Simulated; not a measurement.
# Nd2Ge2, PBE: a self-consistent calculation at fixed positions

Program: an electronic-structure code (development build), plane waves with its own PAW datasets. The cell is a known structure type with other elements put in, then strained and with its atoms displaced. It was generated, and needn't be a real material.

## Input

Lengths are in Å, energies in eV and positions fractional. Keys for the starting density, mixing and convergence are left out.

```yaml
crystal:
  lattice:
    - [4.420598, 0.029259, -0.094537]
    - [2.173824, -5.426382, 0.016592]
    - [0.08657, 0.046909, -4.05961]
  atoms:
    - { symbol: Nd, position: [0.163483, 0.681752, 0.704481] }
    - { symbol: Nd, position: [0.885055, 0.30535, 0.241783] }
    - { symbol: Ge, position: [0.406274, 0.15831, 0.745395] }
    - { symbol: Ge, position: [0.566321, 0.833621, 0.224404] }
kpoints:
  mp_grid: { grid: [5, 4, 5], shift: [0.0, 0.0, 0.0] }
magnetization:
  spin_polarized: false
scf:
  occupations: { method: fermi_dirac }
  lower_state_search: "off"
hamiltonian:
  pseudopotentials: { kind: paw }
  xc: pbe
basis:
  ecutwfc: 420
```

## Result

- Free energy: -23251.5314 eV per cell, -5812.8829 eV per atom (its zero depends on the PAW datasets)
- Energy extrapolated to zero smearing: -23250.9607 eV per cell
- Valence electrons: 56
- k-points at the start of the run: 51
- Spin: not polarised

Electrons near each atom are the smooth valence density's integral over a sphere (radii in Å: Nd 1.40, Ge 1.40). The spheres may overlap, only waves up to 11 Å⁻¹ are summed, and the values aren't ionic charges.

| Atom | Electrons |
|---|---|
| Nd 1 | 11.58 |
| Nd 2 | 11.57 |
| Ge 3 | 13.04 |
| Ge 4 | 13.02 |

Long-wave Fourier components of the smooth valence density, as the integral over the cell of the density times exp(-iG·r), in electrons:

| h k l | d, Å | Re | Im |
|---|---|---|---|
| 0 1 0 | 5.440 | 4.68 | -0.01 |
| 1 0 0 | 4.111 | -8.28 | -3.48 |
| 1 1 0 | 4.075 | -11.1 | -3.14 |
| 0 0 1 | 4.056 | -0.56 | -0.21 |
| 0 1 -1 | 3.288 | -2.80 | -0.64 |
| 0 1 1 | 3.216 | 5.64 | -0.45 |
| 1 0 1 | 2.959 | 16.8 | 1.62 |
| 1 1 1 | 2.920 | -22.0 | -2.82 |
| 1 1 -1 | 2.832 | 17.7 | -2.59 |
| 1 -1 0 | 2.820 | -12.0 | 2.14 |
| 1 0 -1 | 2.820 | -19.5 | 3.23 |
| 1 2 0 | 2.786 | -12.2 | 0.77 |
| 0 2 0 | 2.720 | -16.5 | -1.09 |
| 1 -1 1 | 2.366 | 20.0 | 2.44 |

This state isn't known to be the ground state. Spin polarisation was switched off, and a magnetic state may lie much lower.
